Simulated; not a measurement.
# Au4Li8Sb4, r2SCAN: a self-consistent calculation at fixed positions

Program: an electronic-structure code (development build), plane waves with its own PAW datasets. The cell is a slab in vacuum. It was generated, and needn't be a real material.

## Input

Lengths are in Å, energies in eV and positions fractional. Keys for the starting density, mixing and convergence are left out.

```yaml
crystal:
  lattice:
    - [4.722352, 0.0, 0.0]
    - [-0.029255, 4.605711, 0.0]
    - [0.0, 0.0, 21.589262]
  atoms:
    - { symbol: Au, position: [0.643526, 0.915867, 0.046014] }
    - { symbol: Au, position: [0.130296, 0.321533, 0.199069] }
    - { symbol: Au, position: [0.606264, 0.847993, 0.352918] }
    - { symbol: Au, position: [0.054828, 0.345992, 0.50914] }
    - { symbol: Li, position: [0.114264, 0.866999, 0.113405] }
    - { symbol: Li, position: [0.582741, 0.339139, 0.27351] }
    - { symbol: Li, position: [0.081675, 0.80838, 0.412348] }
    - { symbol: Li, position: [0.572606, 0.334632, 0.56399] }
    - { symbol: Sb, position: [0.586508, 0.33038, 0.113168] }
    - { symbol: Sb, position: [0.147892, 0.843158, 0.275288] }
    - { symbol: Sb, position: [0.575824, 0.304423, 0.426095] }
    - { symbol: Sb, position: [0.027978, 0.797384, 0.578848] }
    - { symbol: Li, position: [0.089689, 0.349234, 0.031467] }
    - { symbol: Li, position: [0.590946, 0.846427, 0.201082] }
    - { symbol: Li, position: [0.090754, 0.332714, 0.348764] }
    - { symbol: Li, position: [0.539932, 0.843582, 0.493647] }
kpoints:
  mp_grid: { grid: [4, 4, 1], shift: [0.5, 0.5, 0.0] }
magnetization:
  spin_polarized: false
scf:
  occupations: { method: cold, width: 0.0527 }
  lower_state_search: "off"
hamiltonian:
  pseudopotentials: { kind: paw }
  xc: r2scan
basis:
  ecutwfc: 500
```

## Result

- Free energy: -80297.3792 eV per cell, -5018.5862 eV per atom (its zero depends on the PAW datasets)
- Energy extrapolated to zero smearing: -80297.3799 eV per cell
- Valence electrons: 160
- k-points at the start of the run: 8
- Spin: not polarised

Electrons near each atom are the smooth valence density's integral over a sphere (radii in Å: Au 1.40, Li 1.40, Sb 1.40). The spheres may overlap, only waves up to 11 Å⁻¹ are summed, and the values aren't ionic charges.

| Atom | Electrons |
|---|---|
| Au 1 | 17.92 |
| Au 2 | 17.87 |
| Au 3 | 17.96 |
| Au 4 | 17.93 |
| Li 5 | 2.62 |
| Li 6 | 2.65 |
| Li 7 | 2.68 |
| Li 8 | 2.61 |
| Sb 9 | 13.23 |
| Sb 10 | 13.20 |
| Sb 11 | 13.20 |
| Sb 12 | 13.09 |
| Li 13 | 2.40 |
| Li 14 | 2.64 |
| Li 15 | 2.69 |
| Li 16 | 2.71 |

Long-wave Fourier components of the smooth valence density, as its integral over the cell times exp(-iG·r), in electrons:

| h k l | d, Å | Re | Im |
|---|---|---|---|
| 0 0 1 | 21.589 | -27.9 | -72.2 |
| 0 0 2 | 10.795 | 21.8 | -17.0 |
| 0 0 3 | 7.196 | -9.48 | -6.84 |
| 0 0 4 | 5.397 | 3.97 | -25.2 |
| 1 0 0 | 4.722 | 0.95 | 4.10 |
| 1 0 1 | 4.613 | -20.6 | 20.7 |
| 1 0 -1 | 4.613 | -16.3 | -3.25 |
| 0 1 0 | 4.606 | 7.32 | -6.45 |
| 0 1 1 | 4.504 | 2.76 | -6.58 |
| 0 1 -1 | 4.504 | 15.9 | 3.46 |
| 1 0 2 | 4.326 | -10.1 | 3.64 |
| 1 0 -2 | 4.326 | 1.14 | 37.3 |
| 0 0 5 | 4.318 | 2.53 | 0.30 |
| 0 1 2 | 4.236 | -12.6 | -2.14 |

This state isn't known to be the ground state.
